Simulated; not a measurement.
# BaNbO3, HSE06: a self-consistent calculation at fixed positions

Program: an electronic-structure code (development build), plane waves with its own PAW datasets. The cell is strained, with displaced atoms. It was generated, and needn't be a real material.

## Input

Lengths are in Å, energies in eV and positions fractional. Keys for the starting density, mixing and convergence are left out.

```yaml
crystal:
  lattice:
    - [4.191751, 0.130214, -0.042816]
    - [0.130214, 3.956012, -0.083648]
    - [-0.042816, -0.083648, 4.004731]
  atoms:
    - { symbol: Ba, position: [0.497085, 0.503245, 0.495241] }
    - { symbol: Nb, position: [0.003032, 0.989129, 0.993317], spin: 1.0 }
    - { symbol: O, position: [0.004243, 0.997512, 0.512929] }
    - { symbol: O, position: [0.500955, 0.993449, 0.009017] }
    - { symbol: O, position: [0.000589, 0.497944, 0.006275] }
kpoints:
  mp_grid: { grid: [4, 5, 5], shift: [0, 0, 0] }
magnetization:
  spin_polarized: true
scf:
  occupations: { method: fermi_dirac }
hamiltonian:
  pseudopotentials: { kind: paw }
  xc: hse06
basis:
  ecutwfc: 420
```

## Result

- Free energy: -12216.7464 eV per cell, -2443.3493 eV per atom (its zero depends on the PAW datasets)
- Energy extrapolated to zero smearing: -12216.7317 eV per cell
- Valence electrons: 41
- k-points at the start of the run: 51
- Spin: collinear
- Total spin moment of the cell: about -0.7 μB

Electrons near each atom are the smooth valence density's integral over a sphere (radii in Å: Ba 1.40, Nb 1.40, O 0.95). The spheres may overlap, only waves up to 11 Å⁻¹ are summed, and the values aren't ionic charges. The spin moments are the program's own, from other spheres that don't overlap.

| Atom | Electrons | Spin moment, μB |
|---|---|---|
| Ba 1 | 7.43 | -0.01 |
| Nb 2 | 12.00 | -0.28 |
| O 3 | 5.82 | 0.01 |
| O 4 | 5.76 | -0.01 |
| O 5 | 5.83 | 0.01 |

Long-wave Fourier components of the smooth valence density, as the integral over the cell of the density times exp(-iG·r), in electrons:

| h k l | d, Å | Re | Im |
|---|---|---|---|
| 1 0 0 | 4.185 | 8.58 | -0.40 |
| 0 0 1 | 4.002 | 8.55 | 0.13 |
| 0 1 0 | 3.948 | 8.50 | 0.92 |
| 1 1 0 | 2.967 | 5.44 | 0.07 |
| 1 0 -1 | 2.920 | 5.26 | -0.76 |
| 0 1 -1 | 2.870 | 5.11 | -0.22 |
| 1 0 1 | 2.865 | 5.08 | 0.87 |
| 1 -1 0 | 2.785 | 4.71 | -0.33 |
| 0 1 1 | 2.754 | 4.61 | 1.03 |
| 1 1 -1 | 2.435 | -8.49 | -0.71 |
| 1 1 1 | 2.334 | -8.08 | 0.94 |
| 1 -1 1 | 2.304 | -7.88 | 0.70 |
| 1 -1 -1 | 2.268 | -7.81 | -0.88 |
| 2 0 0 | 2.092 | 15.0 | -0.35 |

This state isn't known to be the ground state.
